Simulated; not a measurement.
# Cd2Cu2Cl8, PBE: a self-consistent calculation at fixed positions

Program: an electronic-structure code (development build), plane waves with its own PAW datasets. The cell is a known structure type with other elements put in, at an estimated volume. It was generated, and needn't be a real material.

## Input

Lengths are in Å, energies in eV and positions fractional. Keys for the starting density, mixing and convergence are left out.

```yaml
crystal:
  lattice:
    - [0.0, 6.565209, 0.0]
    - [6.565209, 0.0, 0.0]
    - [3.282605, 3.282605, -6.358198]
  atoms:
    - { symbol: Cd, position: [0.25, 0.25, 0.5] }
    - { symbol: Cd, position: [0.75, 0.75, 0.5] }
    - { symbol: Cu, position: [0.5, 0.0, 0.0] }
    - { symbol: Cu, position: [0.0, 0.5, 0.0] }
    - { symbol: Cl, position: [0.8101, 0.3101, 0.746] }
    - { symbol: Cl, position: [0.3101, 0.4439, 0.746] }
    - { symbol: Cl, position: [0.4439, 0.9439, 0.746] }
    - { symbol: Cl, position: [0.9439, 0.8101, 0.746] }
    - { symbol: Cl, position: [0.6899, 0.5561, 0.254] }
    - { symbol: Cl, position: [0.1899, 0.6899, 0.254] }
    - { symbol: Cl, position: [0.0561, 0.1899, 0.254] }
    - { symbol: Cl, position: [0.5561, 0.0561, 0.254] }
kpoints:
  mp_grid: { grid: [3, 3, 3], shift: [0.0, 0.0, 0.0] }
magnetization:
  spin_polarized: false
scf:
  occupations: { method: tetrahedron }
  lower_state_search: "off"
hamiltonian:
  pseudopotentials: { kind: paw }
  xc: pbe
basis:
  ecutwfc: 420
```

## Result

- Free energy: -38402.7580 eV per cell, -3200.2298 eV per atom (its zero depends on the PAW datasets)
- Valence electrons: 134
- k-points at the start of the run: 6
- Spin: not polarised

Electrons near each atom are the smooth valence density's integral over a sphere (radii in Å: Cd 1.40, Cu 1.40, Cl 1.28). The spheres may overlap, only waves up to 11 Å⁻¹ are summed, and the values aren't ionic charges.

| Atom | Electrons |
|---|---|
| Cd 1 | 18.35 |
| Cd 2 | 18.35 |
| Cu 3 | 18.31 |
| Cu 4 | 18.31 |
| Cl 5 | 6.17 |
| Cl 6 | 6.17 |
| Cl 7 | 6.17 |
| Cl 8 | 6.17 |
| Cl 9 | 6.17 |
| Cl 10 | 6.17 |
| Cl 11 | 6.17 |
| Cl 12 | 6.17 |

Long-wave Fourier components of the smooth valence density, as its integral over the cell times exp(-iG·r), in electrons:

| h k l | d, Å | Re | Im |
|---|---|---|---|
| 0 0 1 | 6.358 | -1.76 | 0.00 |
| 1 1 1 | 4.642 | -7.47 | 0.00 |
| 1 -1 0 | 4.642 | -7.47 | 0.00 |
| 1 1 0 | 3.749 | -61.4 | 0.00 |
| 1 1 2 | 3.749 | -61.4 | 0.00 |
| 1 -1 1 | 3.749 | -61.4 | 0.00 |
| 1 -1 -1 | 3.749 | -61.4 | 0.00 |
| 0 2 1 | 3.283 | 37.4 | 0.00 |
| 2 0 1 | 3.283 | 37.4 | 0.00 |
| 0 0 2 | 3.179 | 27.2 | 0.00 |
| 0 2 0 | 2.917 | 2.53 | 0.00 |
| 0 2 2 | 2.917 | 2.53 | 0.00 |
| 2 0 0 | 2.917 | 2.53 | 0.00 |
| 2 0 2 | 2.917 | 2.53 | 0.00 |

This state isn't known to be the ground state.
